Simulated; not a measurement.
# Bi2P2O8, a composed functional: a self-consistent calculation at fixed positions

Program: an electronic-structure code (development build), plane waves with its own PAW datasets. The cell is strained, with displaced atoms. It was generated, and needn't be a real material.

## Input

Lengths are in Å, energies in eV and positions fractional. Keys for the starting density, mixing and convergence are left out.

```yaml
crystal:
  lattice:
    - [4.893658, -0.068384, 0.076032]
    - [-0.099297, 6.974934, 0.143407]
    - [-0.441153, 0.102096, 4.709263]
  atoms:
    - { symbol: Bi, position: [0.139188, 0.245103, 0.16704] }
    - { symbol: Bi, position: [0.857273, 0.751611, 0.829343] }
    - { symbol: P, position: [0.367702, 0.751248, 0.310173] }
    - { symbol: P, position: [0.631836, 0.246965, 0.701741] }
    - { symbol: O, position: [0.671888, 0.75128, 0.219682] }
    - { symbol: O, position: [0.319401, 0.252972, 0.765652] }
    - { symbol: O, position: [0.590392, 0.252495, 0.36376] }
    - { symbol: O, position: [0.396765, 0.74888, 0.627392] }
    - { symbol: O, position: [0.206937, 0.576928, 0.180296] }
    - { symbol: O, position: [0.794034, 0.081168, 0.826905] }
    - { symbol: O, position: [0.789646, 0.427232, 0.826745] }
    - { symbol: O, position: [0.204005, 0.921566, 0.1719] }
kpoints:
  mp_grid: { grid: [4, 3, 4], shift: [0.0, 0.5, 0.5] }
magnetization:
  spin_polarized: false
scf:
  occupations: { method: methfessel_paxton, width: 0.0811 }
  lower_state_search: "off"
hamiltonian:
  pseudopotentials: { kind: paw }
  xc: { exchange: rpw86, correlation: none }
basis:
  ecutwfc: 420
```

## Result

- Free energy: -30717.1274 eV per cell, -2559.7606 eV per atom (its zero depends on the PAW datasets)
- Energy extrapolated to zero smearing: -30717.1274 eV per cell
- Valence electrons: 88
- k-points at the start of the run: 24
- Spin: not polarised

Electrons near each atom are the smooth valence density's integral over a sphere (radii in Å: Bi 1.40, P 1.39, O 0.95). The spheres may overlap, only waves up to 11 Å⁻¹ are summed, and the values aren't ionic charges.

| Atom | Electrons |
|---|---|
| Bi 1 | 12.58 |
| Bi 2 | 12.58 |
| P 3 | 9.65 |
| P 4 | 9.30 |
| O 5 | 5.90 |
| O 6 | 5.89 |
| O 7 | 5.84 |
| O 8 | 5.94 |
| O 9 | 5.91 |
| O 10 | 5.97 |
| O 11 | 5.89 |
| O 12 | 5.93 |

Long-wave Fourier components of the smooth valence density, as its integral over the cell times exp(-iG·r), in electrons:

| h k l | d, Å | Re | Im |
|---|---|---|---|
| 0 1 0 | 6.968 | 0.23 | 0.04 |
| 1 0 0 | 4.878 | 1.99 | -0.32 |
| 0 0 1 | 4.713 | 12.7 | -0.08 |
| 1 -1 0 | 4.043 | 6.19 | -0.05 |
| 0 1 1 | 3.981 | -1.09 | -0.40 |
| 1 1 0 | 3.951 | -5.12 | -0.23 |
| 0 1 -1 | 3.831 | 1.84 | 0.08 |
| 1 0 -1 | 3.528 | 32.6 | 0.67 |
| 0 2 0 | 3.484 | -30.2 | -0.30 |
| 1 0 1 | 3.266 | -4.73 | 1.12 |
| 1 -1 -1 | 3.211 | 0.53 | -0.17 |
| 1 1 -1 | 3.087 | -0.05 | -0.29 |
| 1 1 1 | 2.971 | -14.3 | -0.82 |
| 1 -1 1 | 2.944 | 14.3 | 0.22 |

This state isn't known to be the ground state.
